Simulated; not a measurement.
# MnO3Ba, PBE +U: a self-consistent calculation at fixed positions

Program: an electronic-structure code (development build), plane waves with its own PAW datasets. The cell is a known structure type with other elements put in, at an estimated volume. It was generated, and needn't be a real material.

## Input

Lengths are in Å, energies in eV and positions fractional. Keys for the starting density, mixing and convergence are left out.

```yaml
crystal:
  lattice:
    - [3.7594464, 0.0, 0.0]
    - [0.0, 3.7594464, 0.0]
    - [0.0, 0.0, 3.7594464]
  atoms:
    - { symbol: Mn, position: [0.0, 0.0, 0.0], spin: 4.5 }
    - { symbol: O, position: [0.5, 0.0, 0.0] }
    - { symbol: O, position: [0.0, 0.5, 0.0] }
    - { symbol: O, position: [0.0, 0.0, 0.5] }
    - { symbol: Ba, position: [0.5, 0.5, 0.5] }
kpoints:
  mp_grid: { grid: [5, 5, 5], shift: [0.5, 0.5, 0.5] }
magnetization:
  spin_polarized: true
scf:
  occupations: { method: fermi_dirac }
hamiltonian:
  pseudopotentials: { kind: paw }
  xc: pbe
  hubbard:
    sites: [{ species: Mn, l: d, u_eff: 6.8 }]
    projectors: all-electron-ortho-atomic
basis:
  ecutwfc: 420
```

## Result

- Free energy: -11548.7552 eV per cell, -2309.7510 eV per atom (its zero depends on the PAW datasets)
- Energy extrapolated to zero smearing: -11548.7344 eV per cell
- Valence electrons: 43
- k-points at the start of the run: 10
- Spin: collinear
- Total spin moment of the cell: about 3.0 μB

Electrons near each atom are the smooth valence density's integral over a sphere (radii in Å: Mn 1.40, O 0.95, Ba 1.40). The spheres may overlap, only waves up to 11 Å⁻¹ are summed, and the values aren't ionic charges. The spin moments are the program's own, from other spheres that don't overlap.

| Atom | Electrons | Spin moment, μB |
|---|---|---|
| Mn 1 | 16.02 | 3.01 |
| O 2 | 5.78 | -0.15 |
| O 3 | 5.78 | -0.15 |
| O 4 | 5.78 | -0.15 |
| Ba 5 | 7.61 | 0.00 |

Eigenvalues of the Hubbard occupation matrices (spin up; spin down):

- Mn 1 3d: 0.63 0.63 0.99 0.99 0.99; 0.10 0.10 0.10 0.24 0.24

Long-wave Fourier components of the smooth valence density, as the integral over the cell of the density times exp(-iG·r), in electrons:

| h k l | d, Å | Re | Im |
|---|---|---|---|
| 0 0 1 | 3.759 | 11.5 | 0.00 |
| 0 1 0 | 3.759 | 11.5 | 0.00 |
| 1 0 0 | 3.759 | 11.5 | 0.00 |
| 0 1 1 | 2.658 | 7.93 | 0.00 |
| 0 1 -1 | 2.658 | 7.93 | 0.00 |
| 1 0 1 | 2.658 | 7.93 | 0.00 |
| 1 0 -1 | 2.658 | 7.93 | 0.00 |
| 1 1 0 | 2.658 | 7.93 | 0.00 |
| 1 -1 0 | 2.658 | 7.93 | 0.00 |
| 1 1 1 | 2.171 | -3.54 | 0.00 |
| 1 1 -1 | 2.171 | -3.54 | 0.00 |
| 1 -1 1 | 2.171 | -3.54 | 0.00 |
| 1 -1 -1 | 2.171 | -3.54 | 0.00 |
| 0 0 2 | 1.880 | 15.9 | 0.00 |

This state isn't known to be the ground state.
